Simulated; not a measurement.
# ClBi2O4Yb, a composed functional: a self-consistent calculation at fixed positions

Program: an electronic-structure code (development build), plane waves with its own PAW datasets. The cell is strained, with displaced atoms. It was generated, and needn't be a real material.

## Input

Lengths are in Å, energies in eV and positions fractional. Keys for the starting density, mixing and convergence are left out.

```yaml
crystal:
  lattice:
    - [3.735543, 0.007076, 0.010458]
    - [0.007076, 3.875104, 0.086381]
    - [0.024201, 0.199888, 8.621966]
  atoms:
    - { symbol: Cl, position: [0.988027, 0.009017, 0.47692] }
    - { symbol: Bi, position: [0.537695, 0.575418, 0.713251] }
    - { symbol: Bi, position: [0.430988, 0.462671, 0.286202] }
    - { symbol: O, position: [0.469029, 0.005413, 0.848386] }
    - { symbol: O, position: [0.908716, 0.522629, 0.853062] }
    - { symbol: O, position: [0.461745, 0.965283, 0.180685] }
    - { symbol: O, position: [0.942482, 0.475521, 0.157094] }
    - { symbol: Yb, position: [0.056307, 0.026261, 0.009124] }
kpoints:
  mp_grid: { grid: [5, 5, 2], shift: [0.5, 0.0, 0.0] }
magnetization:
  spin_polarized: true
scf:
  occupations: { method: fermi_dirac }
hamiltonian:
  pseudopotentials: { kind: paw }
  xc: { exchange: rpbe, correlation: none }
basis:
  ecutwfc: 420
```

## Result

- Free energy: -41551.5269 eV per cell, -5193.9409 eV per atom (its zero depends on the PAW datasets)
- Energy extrapolated to zero smearing: -41551.4568 eV per cell
- Valence electrons: 85
- k-points at the start of the run: 26
- Spin: collinear
- Total spin moment of the cell: about 1.0 μB

Electrons near each atom are the smooth valence density's integral over a sphere (radii in Å: Cl 1.28, Bi 1.40, O 0.95, Yb 1.40). The spheres may overlap, only waves up to 11 Å⁻¹ are summed, and the values aren't ionic charges. The spin moments are the program's own, from other spheres that don't overlap.

| Atom | Electrons | Spin moment, μB |
|---|---|---|
| Cl 1 | 6.29 | 0.01 |
| Bi 2 | 13.14 | 0.00 |
| Bi 3 | 12.93 | 0.00 |
| O 4 | 5.78 | 0.04 |
| O 5 | 5.85 | 0.02 |
| O 6 | 5.81 | 0.05 |
| O 7 | 5.77 | 0.03 |
| Yb 8 | 22.20 | 0.82 |

Long-wave Fourier components of the smooth valence density, as its integral over the cell times exp(-iG·r), in electrons:

| h k l | d, Å | Re | Im |
|---|---|---|---|
| 0 0 1 | 8.615 | 22.5 | -3.00 |
| 0 0 2 | 4.308 | -3.38 | 0.39 |
| 0 1 0 | 3.872 | 4.87 | -0.26 |
| 1 0 0 | 3.736 | 2.95 | -5.43 |
| 0 1 1 | 3.593 | 10.2 | -3.91 |
| 0 1 -1 | 3.473 | 22.7 | -1.66 |
| 1 0 1 | 3.434 | 9.67 | -6.65 |
| 1 0 -1 | 3.420 | 23.3 | -2.16 |
| 0 1 2 | 2.947 | 32.4 | -5.18 |
| 0 0 3 | 2.872 | 5.22 | -0.83 |
| 1 0 2 | 2.830 | 32.2 | -5.72 |
| 0 1 -2 | 2.817 | 27.7 | -4.20 |
| 1 0 -2 | 2.814 | 31.0 | -2.62 |
| 1 1 0 | 2.693 | 11.6 | -14.2 |

This state isn't known to be the ground state.
